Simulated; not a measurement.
# PtTb2Si4Al5As, r2SCAN +U: a self-consistent calculation at fixed positions

Program: an electronic-structure code (development build), plane waves with its own PAW datasets. The cell is a crystal's, with a point defect. It was generated, and needn't be a real material.

## Input

Lengths are in Å, energies in eV and positions fractional. Keys for the starting density, mixing and convergence are left out.

```yaml
crystal:
  lattice:
    - [4.201368, -0.005785, -0.012675]
    - [-2.105694, 3.590917, -0.001681]
    - [-2.154209, 1.161021, 17.292739]
  atoms:
    - { symbol: Pt, position: [0.994273, 0.001074, 0.998667] }
    - { symbol: Tb, position: [0.477325, 0.562503, 0.296867] }
    - { symbol: Tb, position: [0.5389, 0.425766, 0.709625] }
    - { symbol: Si, position: [0.11858, 0.860281, 0.408171] }
    - { symbol: Si, position: [0.867327, 0.133702, 0.59538] }
    - { symbol: Al, position: [0.7291, 0.333218, 0.051038] }
    - { symbol: Al, position: [0.329558, 0.639081, 0.952069] }
    - { symbol: Al, position: [0.815419, 0.143751, 0.440804] }
    - { symbol: Al, position: [0.225705, 0.842048, 0.553365] }
    - { symbol: Si, position: [0.725709, 0.254573, 0.196372] }
    - { symbol: Si, position: [0.271759, 0.723204, 0.79531] }
    - { symbol: As, position: [0.024206, 0.88734, 0.150736] }
    - { symbol: Al, position: [0.897655, 0.028058, 0.851257] }
kpoints:
  mp_grid: { grid: [5, 5, 1], shift: [0.0, 0.5, 0.5] }
magnetization:
  spin_polarized: false
scf:
  occupations: { method: cold, width: 0.0151 }
hamiltonian:
  pseudopotentials: { kind: paw }
  xc: r2scan
  hubbard:
    projectors: all-electron-ortho-atomic
    sites: [{ species: Tb, l: f, u_eff: 7.16 }]
basis:
  ecutwfc: 500
```

## Result

- Free energy: -42565.5976 eV per cell, -3274.2767 eV per atom (its zero depends on the PAW datasets)
- Energy extrapolated to zero smearing: -42565.5975 eV per cell
- Valence electrons: 102
- k-points at the start of the run: 13
- Spin: not polarised

Electrons near each atom are the smooth valence density's integral over a sphere (radii in Å: Pt 1.40, Tb 1.40, Si 1.40, Al 1.40, As 1.40). The spheres may overlap, only waves up to 11 Å⁻¹ are summed, and the values aren't ionic charges.

| Atom | Electrons |
|---|---|
| Pt 1 | 17.37 |
| Tb 2 | 16.67 |
| Tb 3 | 16.71 |
| Si 4 | 3.57 |
| Si 5 | 3.45 |
| Al 6 | 2.30 |
| Al 7 | 2.32 |
| Al 8 | 2.18 |
| Al 9 | 2.14 |
| Si 10 | 3.53 |
| Si 11 | 3.55 |
| As 12 | 14.17 |
| Al 13 | 2.14 |

Eigenvalues of the Hubbard occupation matrices (for one spin):

- Tb 2 4f: 0.01 0.01 0.01 1.00 1.00 1.00 1.00
- Tb 3 4f: 0.00 0.01 0.01 1.00 1.00 1.00 1.00

Long-wave Fourier components of the smooth valence density, as its integral over the cell times exp(-iG·r), in electrons:

| h k l | d, Å | Re | Im |
|---|---|---|---|
| 0 0 1 | 17.289 | 14.0 | -9.35 |
| 0 0 2 | 8.644 | -13.5 | -9.85 |
| 0 0 3 | 5.763 | 21.6 | -4.91 |
| 0 0 4 | 4.322 | 15.9 | 6.27 |
| 1 -1 -1 | 3.622 | 6.28 | 2.89 |
| 1 0 0 | 3.611 | 0.70 | 0.81 |
| 1 -1 0 | 3.594 | 35.8 | -8.37 |
| 1 0 -1 | 3.590 | 26.7 | 8.06 |
| 0 1 0 | 3.580 | 0.27 | 6.11 |
| 0 1 1 | 3.552 | 33.9 | -2.24 |
| 1 -1 -2 | 3.498 | 8.39 | 9.00 |
| 1 0 1 | 3.481 | 19.2 | -8.57 |
| 0 1 -1 | 3.462 | 6.65 | 9.66 |
| 0 0 5 | 3.458 | -5.53 | 13.6 |

This state isn't known to be the ground state.
